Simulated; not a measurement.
# Sm3In9, BLYP: a self-consistent calculation at fixed positions

Program: an electronic-structure code (development build), plane waves with its own PAW datasets. The cell is a slab in vacuum. It was generated, and needn't be a real material.

## Input

Lengths are in Å, energies in eV and positions fractional. Keys for the starting density, mixing and convergence are left out.

```yaml
crystal:
  lattice:
    - [4.629355, 0.0, 0.0]
    - [0.035421, 4.768543, 0.0]
    - [0.0, 0.0, 24.355948]
  atoms:
    - { symbol: Sm, position: [0.069633, 0.040072, 0.128471] }
    - { symbol: Sm, position: [0.048694, 0.030456, 0.338876] }
    - { symbol: Sm, position: [0.216747, 0.032952, 0.516182] }
    - { symbol: In, position: [0.520619, 0.557206, 0.138272] }
    - { symbol: In, position: [0.648653, 0.510841, 0.331566] }
    - { symbol: In, position: [0.647654, 0.490483, 0.496542] }
    - { symbol: In, position: [0.054726, 0.464072, 0.039923] }
    - { symbol: In, position: [0.050563, 0.52126, 0.242783] }
    - { symbol: In, position: [0.97621, 0.418293, 0.421322] }
    - { symbol: In, position: [0.490458, 0.065037, 0.040507] }
    - { symbol: In, position: [0.554766, 0.966124, 0.232932] }
    - { symbol: In, position: [0.643276, 0.000442, 0.412777] }
kpoints:
  mp_grid: { grid: [4, 4, 1], shift: [0.0, 0.5, 0.0] }
magnetization:
  spin_polarized: false
scf:
  occupations: { method: gaussian, width: 0.1823 }
  lower_state_search: "off"
hamiltonian:
  pseudopotentials: { kind: paw }
  xc: blyp
basis:
  ecutwfc: 420
```

## Result

- Free energy: -75303.8585 eV per cell, -6275.3215 eV per atom (its zero depends on the PAW datasets)
- Energy extrapolated to zero smearing: -75303.6077 eV per cell
- Valence electrons: 165
- k-points at the start of the run: 8
- Spin: not polarised

Electrons near each atom are the smooth valence density's integral over a sphere (radii in Å: Sm 1.40, In 1.40). The spheres may overlap, only waves up to 11 Å⁻¹ are summed, and the values aren't ionic charges.

| Atom | Electrons |
|---|---|
| Sm 1 | 13.79 |
| Sm 2 | 13.96 |
| Sm 3 | 13.71 |
| In 4 | 11.51 |
| In 5 | 11.66 |
| In 6 | 11.72 |
| In 7 | 11.48 |
| In 8 | 11.49 |
| In 9 | 11.97 |
| In 10 | 11.49 |
| In 11 | 11.47 |
| In 12 | 11.83 |

Long-wave Fourier components of the smooth valence density, as its integral over the cell times exp(-iG·r), in electrons:

| h k l | d, Å | Re | Im |
|---|---|---|---|
| 0 0 1 | 24.356 | -19.5 | -89.5 |
| 0 0 2 | 12.178 | 21.3 | 0.05 |
| 0 0 3 | 8.119 | -8.77 | -30.2 |
| 0 0 4 | 6.089 | 8.21 | -12.8 |
| 0 0 5 | 4.871 | -10.9 | -4.88 |
| 0 1 0 | 4.769 | 5.93 | -12.0 |
| 0 1 1 | 4.680 | -2.66 | 0.99 |
| 0 1 -1 | 4.680 | -0.52 | 4.68 |
| 1 0 0 | 4.629 | 5.73 | 2.98 |
| 1 0 1 | 4.548 | 3.73 | -18.5 |
| 1 0 -1 | 4.548 | -9.56 | -7.33 |
| 0 1 2 | 4.440 | 5.14 | -16.3 |
| 0 1 -2 | 4.440 | -1.30 | -12.0 |
| 1 0 2 | 4.327 | -21.5 | 2.60 |

This state isn't known to be the ground state.
